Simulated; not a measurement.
# Be2Te2, HSE06: a self-consistent calculation at fixed positions

Program: an electronic-structure code (development build), plane waves with its own PAW datasets. The cell is strained, with displaced atoms. It was generated, and needn't be a real material.

## Input

Lengths are in Å, energies in eV and positions fractional. Keys for the starting density, mixing and convergence are left out.

```yaml
crystal:
  lattice:
    - [-2.701477, 0.010192, 2.716579]
    - [2.64151, 0.052303, 2.656613]
    - [0.042111, 5.379424, 0.062496]
  atoms:
    - { symbol: Be, position: [0.007465, 0.002743, 0.990034] }
    - { symbol: Be, position: [0.503211, 0.502073, 0.505153] }
    - { symbol: Te, position: [0.007674, 0.50848, 0.253909] }
    - { symbol: Te, position: [0.503693, 0.994724, 0.752097] }
kpoints:
  mp_grid: { grid: [3, 3, 2], shift: [0, 0, 0] }
magnetization:
  spin_polarized: false
scf:
  occupations: { method: gaussian, width: 0.0316 }
hamiltonian:
  pseudopotentials: { kind: paw }
  xc: hse06
basis:
  ecutwfc: 420
```

## Result

The hybrid ran on the mesh above. Its free energy and density were then corrected to a 5×5×4 mesh, by adding the change that a PBE run showed between the two meshes.

- Free energy: -14155.9542 eV per cell, -3538.9885 eV per atom (its zero depends on the PAW datasets)
- Valence electrons: 36
- k-points at the start of the run: 10
- Spin: not polarised

Electrons near each atom are the smooth valence density's integral over a sphere (radii in Å: Be 1.31, Te 1.40). The spheres may overlap, only waves up to 11 Å⁻¹ are summed, and the values aren't ionic charges.

| Atom | Electrons |
|---|---|
| Be 1 | 2.30 |
| Be 2 | 2.32 |
| Te 3 | 14.40 |
| Te 4 | 14.45 |

Long-wave Fourier components of the smooth valence density, as its integral over the cell times exp(-iG·r), in electrons:

| h k l | d, Å | Re | Im |
|---|---|---|---|
| 0 0 1 | 5.378 | -0.15 | 0.11 |
| 1 0 0 | 3.831 | -0.01 | -0.31 |
| 0 1 0 | 3.745 | 0.01 | 0.96 |
| 1 0 1 | 3.128 | 0.29 | -19.6 |
| 0 1 1 | 3.114 | 1.90 | 19.4 |
| 1 0 -1 | 3.113 | 1.66 | 19.4 |
| 0 1 -1 | 3.034 | 1.42 | -19.0 |
| 0 0 2 | 2.689 | -16.2 | 0.65 |
| 1 1 0 | 2.686 | -16.1 | 0.75 |
| 1 -1 0 | 2.671 | -16.1 | 0.40 |
| 1 1 1 | 2.425 | 0.94 | -0.04 |
| 1 -1 -1 | 2.408 | 0.55 | -0.04 |
| 1 1 -1 | 2.380 | -0.75 | 0.00 |
| 1 -1 1 | 2.377 | -0.37 | 0.02 |

This state isn't known to be the ground state.
